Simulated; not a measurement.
# Al2La, ωPBEh: a self-consistent calculation at fixed positions

Program: an electronic-structure code (development build), plane waves with its own PAW datasets. The cell is a known structure type with other elements put in, then strained and with its atoms displaced. It was generated, and needn't be a real material.

## Input

Lengths are in Å, energies in eV and positions fractional. Keys for the starting density, mixing and convergence are left out.

```yaml
crystal:
  lattice:
    - [4.29518, -0.003438, 0.004962]
    - [-2.150567, 3.716269, -0.00837]
    - [0.005079, -0.006961, 4.38797]
  atoms:
    - { symbol: Al, position: [0.348712, 0.660226, 0.497885] }
    - { symbol: Al, position: [0.673195, 0.344481, 0.505098] }
    - { symbol: La, position: [0.978373, 0.998478, 0.993436] }
kpoints:
  mp_grid: { grid: [3, 3, 3], shift: [0, 0, 0] }
magnetization:
  spin_polarized: false
scf:
  occupations: { method: fermi_dirac }
hamiltonian:
  pseudopotentials: { kind: paw }
  xc: wpbeh
basis:
  ecutwfc: 420
```

## Result

The hybrid ran on the mesh above. Its free energy and density were then corrected to a 5×5×4 mesh, by adding the change that a PBE run showed between the two meshes.

- Free energy: -7328.1118 eV per cell, -2442.7039 eV per atom (its zero depends on the PAW datasets)
- Valence electrons: 17
- k-points at the start of the run: 14
- Spin: not polarised

Electrons near each atom are the smooth valence density's integral over a sphere (radii in Å: Al 1.40, La 1.40). The spheres may overlap, only waves up to 11 Å⁻¹ are summed, and the values aren't ionic charges.

| Atom | Electrons |
|---|---|
| Al 1 | 2.30 |
| Al 2 | 2.30 |
| La 3 | 8.17 |

Long-wave Fourier components of the smooth valence density, as its integral over the cell times exp(-iG·r), in electrons:

| h k l | d, Å | Re | Im |
|---|---|---|---|
| 0 0 1 | 4.388 | 3.63 | 0.31 |
| 1 -1 0 | 3.721 | 4.47 | 0.73 |
| 1 0 0 | 3.716 | 4.23 | 0.81 |
| 0 1 0 | 3.715 | 4.21 | 0.07 |
| 1 -1 1 | 2.843 | 3.84 | 0.55 |
| 0 1 -1 | 2.840 | 3.95 | -0.11 |
| 1 0 1 | 2.836 | 3.87 | 0.57 |
| 1 0 -1 | 2.835 | 3.94 | 0.29 |
| 1 -1 -1 | 2.833 | 3.81 | 0.28 |
| 0 1 1 | 2.831 | 3.95 | 0.16 |
| 0 0 2 | 2.194 | 1.87 | 0.16 |
| 2 -1 0 | 2.148 | 1.50 | 0.51 |
| 1 -2 0 | 2.147 | 1.57 | 0.22 |
| 1 1 0 | 2.144 | 1.58 | 0.28 |

This state isn't known to be the ground state.
